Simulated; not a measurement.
# S8Ba4Cd4, PBEsol: a self-consistent calculation at fixed positions

Program: an electronic-structure code (development build), plane waves with its own PAW datasets. The cell is a slab in vacuum. It was generated, and needn't be a real material.

## Input

Lengths are in Å, energies in eV and positions fractional. Keys for the starting density, mixing and convergence are left out.

```yaml
crystal:
  lattice:
    - [7.274375, 0.0, 0.0]
    - [-0.048548, 4.198368, 0.0]
    - [0.0, 0.0, 23.47585]
  atoms:
    - { symbol: S, position: [0.388228, 0.244765, 0.183147] }
    - { symbol: S, position: [0.05446, 0.746427, 0.482539] }
    - { symbol: S, position: [0.890799, 0.242083, 0.177935] }
    - { symbol: S, position: [0.566498, 0.749824, 0.468477] }
    - { symbol: Ba, position: [0.103559, 0.784455, 0.25782] }
    - { symbol: Ba, position: [0.302811, 0.250884, 0.546586] }
    - { symbol: Ba, position: [0.578479, 0.754153, 0.116361] }
    - { symbol: Ba, position: [0.818792, 0.207774, 0.425354] }
    - { symbol: S, position: [0.209373, 0.714239, 0.052915] }
    - { symbol: S, position: [0.233381, 0.257501, 0.340563] }
    - { symbol: S, position: [0.702503, 0.763239, 0.312487] }
    - { symbol: S, position: [0.747821, 0.271263, 0.020352] }
    - { symbol: Cd, position: [0.122794, 0.24881, 0.109595] }
    - { symbol: Cd, position: [0.354496, 0.73524, 0.406295] }
    - { symbol: Cd, position: [0.643852, 0.206557, 0.275645] }
    - { symbol: Cd, position: [0.812129, 0.798449, 0.567377] }
kpoints:
  mp_grid: { grid: [3, 4, 1], shift: [0.0, 0.0, 0.0] }
magnetization:
  spin_polarized: false
scf:
  occupations: { method: gaussian, width: 0.0178 }
  lower_state_search: "off"
hamiltonian:
  pseudopotentials: { kind: paw }
  xc: pbesol
basis:
  ecutwfc: 420
```

## Result

- Free energy: -63278.2646 eV per cell, -3954.8915 eV per atom (its zero depends on the PAW datasets)
- Energy extrapolated to zero smearing: -63278.2623 eV per cell
- Valence electrons: 168
- k-points at the start of the run: 7
- Spin: not polarised

Electrons near each atom are the smooth valence density's integral over a sphere (radii in Å: S 1.32, Ba 1.40, Cd 1.40). The spheres may overlap, only waves up to 11 Å⁻¹ are summed, and the values aren't ionic charges.

| Atom | Electrons |
|---|---|
| S 1 | 5.29 |
| S 2 | 5.33 |
| S 3 | 5.32 |
| S 4 | 5.59 |
| Ba 5 | 7.37 |
| Ba 6 | 7.31 |
| Ba 7 | 7.38 |
| Ba 8 | 7.40 |
| S 9 | 5.13 |
| S 10 | 5.23 |
| S 11 | 5.58 |
| S 12 | 4.87 |
| Cd 13 | 18.86 |
| Cd 14 | 18.92 |
| Cd 15 | 18.95 |
| Cd 16 | 18.66 |

Long-wave Fourier components of the smooth valence density, as its integral over the cell times exp(-iG·r), in electrons:

| h k l | d, Å | Re | Im |
|---|---|---|---|
| 0 0 1 | 23.476 | -34.2 | -78.7 |
| 0 0 2 | 11.738 | 17.7 | -16.2 |
| 0 0 3 | 7.825 | -14.2 | -7.83 |
| 1 0 0 | 7.274 | -1.73 | 3.30 |
| 1 0 1 | 6.948 | 3.50 | -1.98 |
| 1 0 -1 | 6.948 | 17.0 | -20.1 |
| 1 0 2 | 6.183 | 11.9 | -29.7 |
| 1 0 -2 | 6.183 | 6.00 | 15.7 |
| 0 0 4 | 5.869 | -7.67 | -25.3 |
| 1 0 3 | 5.328 | -48.2 | 7.74 |
| 1 0 -3 | 5.328 | 27.0 | 5.51 |
| 0 0 5 | 4.695 | -7.41 | 1.45 |
| 1 0 4 | 4.568 | 11.8 | 14.4 |
| 1 0 -4 | 4.568 | -20.0 | 31.5 |

This state isn't known to be the ground state.
